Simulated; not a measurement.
# AsLa, a composed functional: a self-consistent calculation at fixed positions

Program: an electronic-structure code (development build), plane waves with its own PAW datasets. The cell matches entry 1527913 of the Crystallography Open Database, at 1.010 times its volume per atom.

## Input

Lengths are in Å, energies in eV and positions fractional. Keys for the starting density, mixing and convergence are left out.

```yaml
crystal:
  lattice:
    - [0.0, 3.086097, 3.086097]
    - [3.086097, 0.0, 3.086097]
    - [3.086097, 3.086097, 0.0]
  atoms:
    - { symbol: As, position: [0.0, 0.0, 0.0] }
    - { symbol: La, position: [0.5, 0.5, 0.5] }
kpoints:
  mp_grid: { grid: [3, 3, 3], shift: [0, 0, 0] }
magnetization:
  spin_polarized: false
scf:
  occupations: { method: fermi_dirac, width: 0.0458 }
hamiltonian:
  pseudopotentials: { kind: paw }
  xc: { preset: r2scan0, exx: 0.209 }
basis:
  ecutwfc: 500
```

## Result

The hybrid ran on the mesh above. Its free energy and density were then corrected to a 5×5×5 mesh, by adding the change that an r2SCAN run showed between the two meshes.

- Free energy: -11132.2819 eV per cell, -5566.1409 eV per atom (its zero depends on the PAW datasets)
- Valence electrons: 26
- k-points at the start of the run: 4
- Spin: not polarised

Electrons near each atom are the smooth valence density's integral over a sphere (radii in Å: As 1.40, La 1.40). The spheres may overlap, only waves up to 11 Å⁻¹ are summed, and the values aren't ionic charges.

| Atom | Electrons |
|---|---|
| As 1 | 14.26 |
| La 2 | 8.10 |

Long-wave Fourier components of the smooth valence density, as its integral over the cell times exp(-iG·r), in electrons:

| h k l | d, Å | Re | Im |
|---|---|---|---|
| 0 0 1 | 3.563 | 6.20 | 0.00 |
| 0 1 0 | 3.563 | 6.20 | 0.00 |
| 1 0 0 | 3.563 | 6.20 | 0.00 |
| 1 1 1 | 3.563 | 6.20 | 0.00 |
| 0 1 1 | 3.086 | 14.5 | 0.00 |
| 1 0 1 | 3.086 | 14.5 | 0.00 |
| 1 1 0 | 3.086 | 14.5 | 0.00 |
| 0 1 -1 | 2.182 | 9.64 | 0.00 |
| 1 0 -1 | 2.182 | 9.64 | 0.00 |
| 1 1 2 | 2.182 | 9.64 | 0.00 |
| 1 2 1 | 2.182 | 9.64 | 0.00 |
| 1 -1 0 | 2.182 | 9.64 | 0.00 |
| 2 1 1 | 2.182 | 9.64 | 0.00 |
| 1 1 -1 | 1.861 | 5.47 | 0.00 |

This state isn't known to be the ground state.
